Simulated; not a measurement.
# Nd4Li4Sn4, a composed functional: a self-consistent calculation at fixed positions

Program: an electronic-structure code (development build), plane waves with its own PAW datasets. The cell is a known structure type with other elements put in, then strained and with its atoms displaced. It was generated, and needn't be a real material.

## Input

Lengths are in Å, energies in eV and positions fractional. Keys for the starting density, mixing and convergence are left out.

```yaml
crystal:
  lattice:
    - [4.440513, 0.006374, 0.001479]
    - [-2.214737, 3.824298, 0.003548]
    - [0.005904, 0.019769, 17.668412]
  atoms:
    - { symbol: Nd, position: [0.999333, 0.010429, 0.001805] }
    - { symbol: Nd, position: [0.983899, 0.021288, 0.49911] }
    - { symbol: Nd, position: [0.996174, 0.961897, 0.253753] }
    - { symbol: Nd, position: [0.942009, 0.92542, 0.747344] }
    - { symbol: Li, position: [0.618761, 0.306414, 0.171502] }
    - { symbol: Li, position: [0.340453, 0.644352, 0.669566] }
    - { symbol: Li, position: [0.660769, 0.350596, 0.334672] }
    - { symbol: Li, position: [0.395435, 0.70084, 0.837687] }
    - { symbol: Sn, position: [0.309796, 0.650266, 0.126037] }
    - { symbol: Sn, position: [0.692984, 0.336388, 0.620685] }
    - { symbol: Sn, position: [0.289545, 0.652174, 0.371699] }
    - { symbol: Sn, position: [0.662035, 0.324547, 0.884435] }
kpoints:
  mp_grid: { grid: [5, 5, 1], shift: [0.0, 0.0, 0.0] }
magnetization:
  spin_polarized: false
scf:
  occupations: { method: gaussian, width: 0.1178 }
  lower_state_search: "off"
hamiltonian:
  pseudopotentials: { kind: paw }
  xc: { exchange: b88, correlation: pbe }
basis:
  ecutwfc: 420
```

## Result

- Free energy: -54423.2262 eV per cell, -4535.2688 eV per atom (its zero depends on the PAW datasets)
- Energy extrapolated to zero smearing: -54422.8697 eV per cell
- Valence electrons: 124
- k-points at the start of the run: 13
- Spin: not polarised

Electrons near each atom are the smooth valence density's integral over a sphere (radii in Å: Nd 1.40, Li 1.40, Sn 1.40). The spheres may overlap, only waves up to 11 Å⁻¹ are summed, and the values aren't ionic charges.

| Atom | Electrons |
|---|---|
| Nd 1 | 11.43 |
| Nd 2 | 11.42 |
| Nd 3 | 11.56 |
| Nd 4 | 11.54 |
| Li 5 | 2.98 |
| Li 6 | 2.99 |
| Li 7 | 3.05 |
| Li 8 | 2.99 |
| Sn 9 | 12.36 |
| Sn 10 | 12.38 |
| Sn 11 | 12.41 |
| Sn 12 | 12.37 |

Long-wave Fourier components of the smooth valence density, as its integral over the cell times exp(-iG·r), in electrons:

| h k l | d, Å | Re | Im |
|---|---|---|---|
| 0 0 1 | 17.668 | -0.09 | -1.40 |
| 0 0 2 | 8.834 | -4.13 | 0.18 |
| 0 0 3 | 5.889 | 2.64 | 2.42 |
| 0 0 4 | 4.417 | -9.20 | 0.64 |
| 1 0 0 | 3.846 | 13.0 | 3.19 |
| 1 -1 0 | 3.836 | 7.18 | -0.42 |
| 0 1 0 | 3.828 | 7.45 | 2.96 |
| 1 0 1 | 3.759 | -25.4 | -3.43 |
| 1 0 -1 | 3.756 | 19.4 | 1.10 |
| 1 -1 -1 | 3.749 | -13.0 | -2.11 |
| 1 -1 1 | 3.748 | 15.3 | -0.23 |
| 0 1 1 | 3.742 | 15.2 | 1.19 |
| 0 1 -1 | 3.739 | -14.0 | -0.76 |
| 0 0 5 | 3.534 | -2.98 | 3.27 |

This state isn't known to be the ground state.
